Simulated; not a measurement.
# Au2K2F2, PBE0: a self-consistent calculation at fixed positions

Program: an electronic-structure code (development build), plane waves with its own PAW datasets. The cell is a known structure type with other elements put in, at an estimated volume. It was generated, and needn't be a real material.

## Input

Lengths are in Å, energies in eV and positions fractional. Keys for the starting density, mixing and convergence are left out.

```yaml
crystal:
  lattice:
    - [2.114148, 3.661807, 0.0]
    - [-2.114148, 3.661807, 0.0]
    - [0.0, 0.0, 8.867952]
  atoms:
    - { symbol: Au, position: [0.3333, 0.3334, 0.25] }
    - { symbol: Au, position: [0.6666, 0.6667, 0.75] }
    - { symbol: K, position: [0.0, 0.0, 0.0] }
    - { symbol: K, position: [0.0, 0.0, 0.5] }
    - { symbol: F, position: [0.3333, 0.3334, 0.75] }
    - { symbol: F, position: [0.6666, 0.6667, 0.25] }
kpoints:
  mp_grid: { grid: [3, 3, 1], shift: [0, 0, 0] }
magnetization:
  spin_polarized: false
scf:
  occupations: { method: fermi_dirac }
hamiltonian:
  pseudopotentials: { kind: paw }
  xc: pbe0
basis:
  ecutwfc: 420
```

## Result

The hybrid ran on the mesh above. Its free energy and density were then corrected to a 5×5×2 mesh, by adding the change that a PBE run showed between the two meshes.

- Free energy: -30991.4306 eV per cell, -5165.2384 eV per atom (its zero depends on the PAW datasets)
- Valence electrons: 70
- k-points at the start of the run: 4
- Spin: not polarised

Electrons near each atom are the smooth valence density's integral over a sphere (radii in Å: Au 1.40, K 1.40, F 0.96). The spheres may overlap, only waves up to 11 Å⁻¹ are summed, and the values aren't ionic charges.

| Atom | Electrons |
|---|---|
| Au 1 | 17.70 |
| Au 2 | 17.70 |
| K 3 | 7.84 |
| K 4 | 7.84 |
| F 5 | 6.64 |
| F 6 | 6.64 |

Long-wave Fourier components of the smooth valence density, as its integral over the cell times exp(-iG·r), in electrons:

| h k l | d, Å | Re | Im |
|---|---|---|---|
| 0 0 2 | 4.434 | -29.9 | 0.00 |
| 0 1 0 | 3.662 | -7.86 | 0.01 |
| 1 0 0 | 3.662 | -7.86 | -0.01 |
| 1 1 0 | 3.662 | -7.87 | 0.00 |
| 0 1 1 | 3.385 | -12.4 | 0.00 |
| 0 1 -1 | 3.385 | 12.4 | 0.00 |
| 1 0 1 | 3.385 | -12.4 | 0.00 |
| 1 0 -1 | 3.385 | 12.4 | 0.00 |
| 1 1 1 | 3.385 | 12.4 | 0.00 |
| 1 1 -1 | 3.385 | -12.4 | 0.00 |
| 0 1 2 | 2.823 | 26.0 | -0.01 |
| 0 1 -2 | 2.823 | 26.0 | -0.01 |
| 1 0 2 | 2.823 | 26.0 | 0.01 |
| 1 0 -2 | 2.823 | 26.0 | 0.01 |

This state isn't known to be the ground state.
